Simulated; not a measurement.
# Bi4Ge4, revPBE: a self-consistent calculation at fixed positions

Program: an electronic-structure code (development build), plane waves with its own PAW datasets. The cell is a known structure type with other elements put in, at an estimated volume. It was generated, and needn't be a real material.

## Input

Lengths are in Å, energies in eV and positions fractional. Keys for the starting density, mixing and convergence are left out.

```yaml
crystal:
  lattice:
    - [2.093473, 3.626001, 0.0]
    - [-2.093473, 3.626001, 0.0]
    - [0.0, 0.0, 14.162312]
  atoms:
    - { symbol: Bi, position: [0.33333, 0.33334, 0.117] }
    - { symbol: Bi, position: [0.66666, 0.66667, 0.617] }
    - { symbol: Bi, position: [0.33333, 0.33334, 0.383] }
    - { symbol: Bi, position: [0.66667, 0.66667, 0.883] }
    - { symbol: Ge, position: [0.0, 0.0, 0.0] }
    - { symbol: Ge, position: [0.0, 0.0, 0.5] }
    - { symbol: Ge, position: [0.66667, 0.66666, 0.25] }
    - { symbol: Ge, position: [0.33334, 0.33333, 0.75] }
kpoints:
  mp_grid: { grid: [5, 5, 2], shift: [0.0, 0.0, 0.5] }
magnetization:
  spin_polarized: false
scf:
  occupations: { method: fermi_dirac, width: 0.0462 }
  lower_state_search: "off"
hamiltonian:
  pseudopotentials: { kind: paw }
  xc: revpbe
basis:
  ecutwfc: 420
```

## Result

- Free energy: -66824.5644 eV per cell, -8353.0706 eV per atom (its zero depends on the PAW datasets)
- Energy extrapolated to zero smearing: -66824.5473 eV per cell
- Valence electrons: 116
- k-points at the start of the run: 5
- Spin: not polarised

Electrons near each atom are the smooth valence density's integral over a sphere (radii in Å: Bi 1.40, Ge 1.40). The spheres may overlap, only waves up to 11 Å⁻¹ are summed, and the values aren't ionic charges.

| Atom | Electrons |
|---|---|
| Bi 1 | 12.79 |
| Bi 2 | 12.79 |
| Bi 3 | 12.79 |
| Bi 4 | 12.79 |
| Ge 5 | 12.86 |
| Ge 6 | 12.86 |
| Ge 7 | 12.71 |
| Ge 8 | 12.71 |

Long-wave Fourier components of the smooth valence density, as its integral over the cell times exp(-iG·r), in electrons:

| h k l | d, Å | Re | Im |
|---|---|---|---|
| 0 0 2 | 7.081 | 5.27 | 0.00 |
| 0 1 0 | 3.626 | -8.16 | 0.00 |
| 1 0 0 | 3.626 | -8.16 | 0.00 |
| 1 1 0 | 3.626 | -8.16 | 0.00 |
| 0 0 4 | 3.541 | 5.85 | 0.00 |
| 0 1 1 | 3.513 | -3.20 | 0.00 |
| 0 1 -1 | 3.513 | 3.20 | 0.00 |
| 1 0 1 | 3.513 | -3.20 | 0.00 |
| 1 0 -1 | 3.513 | 3.20 | 0.00 |
| 1 1 1 | 3.513 | 3.20 | 0.00 |
| 1 1 -1 | 3.513 | -3.20 | 0.00 |
| 0 1 2 | 3.228 | 28.4 | 0.00 |
| 0 1 -2 | 3.228 | 28.4 | 0.00 |
| 1 0 2 | 3.228 | 28.4 | 0.00 |

This state isn't known to be the ground state.
